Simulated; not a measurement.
# BPrPd3, r2SCAN +U: a self-consistent calculation at fixed positions

Program: an electronic-structure code (development build), plane waves with its own PAW datasets. The cell is strained, with displaced atoms. It was generated, and needn't be a real material.

## Input

Lengths are in Å, energies in eV and positions fractional. Keys for the starting density, mixing and convergence are left out.

```yaml
crystal:
  lattice:
    - [4.081558, -0.017637, -0.030883]
    - [-0.017637, 4.045925, -0.016863]
    - [-0.030883, -0.016863, 4.076365]
  atoms:
    - { symbol: B, position: [0.499947, 0.520702, 0.457115] }
    - { symbol: Pr, position: [0.005438, 0.00014, 0.00195], spin: 2.0 }
    - { symbol: Pd, position: [0.966781, 0.506753, 0.525362], spin: 1.0 }
    - { symbol: Pd, position: [0.463718, 0.008785, 0.523749], spin: 1.0 }
    - { symbol: Pd, position: [0.510853, 0.519867, 0.019287], spin: 1.0 }
kpoints:
  mp_grid: { grid: [5, 5, 5], shift: [0.0, 0.0, 0.0] }
magnetization:
  spin_polarized: true
scf:
  occupations: { method: fermi_dirac, width: 0.0467 }
hamiltonian:
  pseudopotentials: { kind: paw }
  xc: r2scan
  hubbard:
    projectors: all-electron-ortho-atomic
    sites:
      - { species: Pd, l: d, u_eff: 3.26 }
      - { species: Pr, l: f, u_eff: 2.74 }
basis:
  ecutwfc: 500
```

## Result

- Free energy: -28058.8786 eV per cell, -5611.7757 eV per atom (its zero depends on the PAW datasets)
- Energy extrapolated to zero smearing: -28058.8688 eV per cell
- Valence electrons: 70
- k-points at the start of the run: 63
- Spin: collinear
- Total spin moment of the cell: about 2.1 μB

Electrons near each atom are the smooth valence density's integral over a sphere (radii in Å: B 1.15, Pr 1.40, Pd 1.40). The spheres may overlap, only waves up to 11 Å⁻¹ are summed, and the values aren't ionic charges. The spin moments are the program's own, from other spheres that don't overlap.

| Atom | Electrons | Spin moment, μB |
|---|---|---|
| B 1 | 3.91 | 0.00 |
| Pr 2 | 10.66 | 1.99 |
| Pd 3 | 17.99 | 0.01 |
| Pd 4 | 17.98 | 0.00 |
| Pd 5 | 18.10 | 0.00 |

Long-wave Fourier components of the smooth valence density, as its integral over the cell times exp(-iG·r), in electrons:

| h k l | d, Å | Re | Im |
|---|---|---|---|
| 1 0 0 | 4.081 | -8.08 | 0.43 |
| 0 0 1 | 4.076 | -7.85 | 1.99 |
| 0 1 0 | 4.046 | -8.03 | 1.83 |
| 1 0 -1 | 2.906 | -4.89 | -1.03 |
| 1 -1 0 | 2.886 | -4.05 | -5.39 |
| 0 1 -1 | 2.884 | -4.93 | -0.20 |
| 1 0 1 | 2.862 | -4.69 | 2.60 |
| 1 1 0 | 2.861 | -4.73 | -6.36 |
| 0 1 1 | 2.859 | -4.48 | 2.94 |
| 1 -1 -1 | 2.361 | 28.9 | 9.33 |
| 1 1 -1 | 2.360 | 29.7 | 5.56 |
| 1 -1 1 | 2.350 | 30.4 | 0.96 |
| 1 1 1 | 2.323 | 29.6 | -2.83 |
| 2 0 0 | 2.041 | 24.5 | 5.26 |

This state isn't known to be the ground state. An open f shell has many self-consistent states, and a run often ends in a higher one.
